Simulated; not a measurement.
# Pb2SrAl2, a composed functional: a self-consistent calculation at fixed positions

Program: an electronic-structure code (development build), plane waves with its own PAW datasets. The cell is a slab in vacuum. It was generated, and needn't be a real material.

## Input

Lengths are in Å, energies in eV and positions fractional. Keys for the starting density, mixing and convergence are left out.

```yaml
crystal:
  lattice:
    - [4.41803, 0.0, 0.0]
    - [-0.038126, 4.329087, 0.0]
    - [0.0, 0.0, 14.886438]
  atoms:
    - { symbol: Pb, position: [0.572402, 0.456308, 0.055312] }
    - { symbol: Pb, position: [0.075671, 0.93472, 0.245387] }
    - { symbol: Sr, position: [0.569326, 0.466097, 0.323094] }
    - { symbol: Al, position: [0.07813, 0.497394, 0.149189] }
    - { symbol: Al, position: [0.521058, 0.939368, 0.146298] }
kpoints:
  mp_grid: { grid: [4, 4, 1], shift: [0.5, 0.0, 0.0] }
magnetization:
  spin_polarized: false
scf:
  occupations: { method: methfessel_paxton, width: 0.0206 }
  lower_state_search: "off"
hamiltonian:
  pseudopotentials: { kind: paw }
  xc: { exchange: { pbe: 0.19, b88: 0.81 }, correlation: vwn5 }
basis:
  ecutwfc: 420
```

## Result

- Free energy: -28780.6166 eV per cell, -5756.1233 eV per atom (its zero depends on the PAW datasets)
- Energy extrapolated to zero smearing: -28780.6166 eV per cell
- Valence electrons: 44
- k-points at the start of the run: 8
- Spin: not polarised

Electrons near each atom are the smooth valence density's integral over a sphere (radii in Å: Pb 1.40, Sr 1.40, Al 1.40). The spheres may overlap, only waves up to 11 Å⁻¹ are summed, and the values aren't ionic charges.

| Atom | Electrons |
|---|---|
| Pb 1 | 12.39 |
| Pb 2 | 12.56 |
| Sr 3 | 8.09 |
| Al 4 | 2.43 |
| Al 5 | 2.41 |

Long-wave Fourier components of the smooth valence density, as its integral over the cell times exp(-iG·r), in electrons:

| h k l | d, Å | Re | Im |
|---|---|---|---|
| 0 0 1 | 14.886 | 12.4 | -31.3 |
| 0 0 2 | 7.443 | -9.46 | -6.36 |
| 0 0 3 | 4.962 | 8.56 | 1.92 |
| 1 0 0 | 4.418 | -6.12 | 2.05 |
| 0 1 0 | 4.329 | -6.79 | 0.46 |
| 1 0 1 | 4.235 | -6.94 | 2.02 |
| 1 0 -1 | 4.235 | -4.82 | 3.21 |
| 0 1 1 | 4.157 | -3.95 | -1.89 |
| 0 1 -1 | 4.157 | -8.43 | -1.30 |
| 1 0 2 | 3.799 | -11.3 | 6.91 |
| 1 0 -2 | 3.799 | -11.5 | 5.07 |
| 0 1 2 | 3.742 | -11.8 | -4.02 |
| 0 1 -2 | 3.742 | -11.6 | -5.89 |
| 0 0 4 | 3.722 | 7.57 | -12.5 |

This state isn't known to be the ground state.
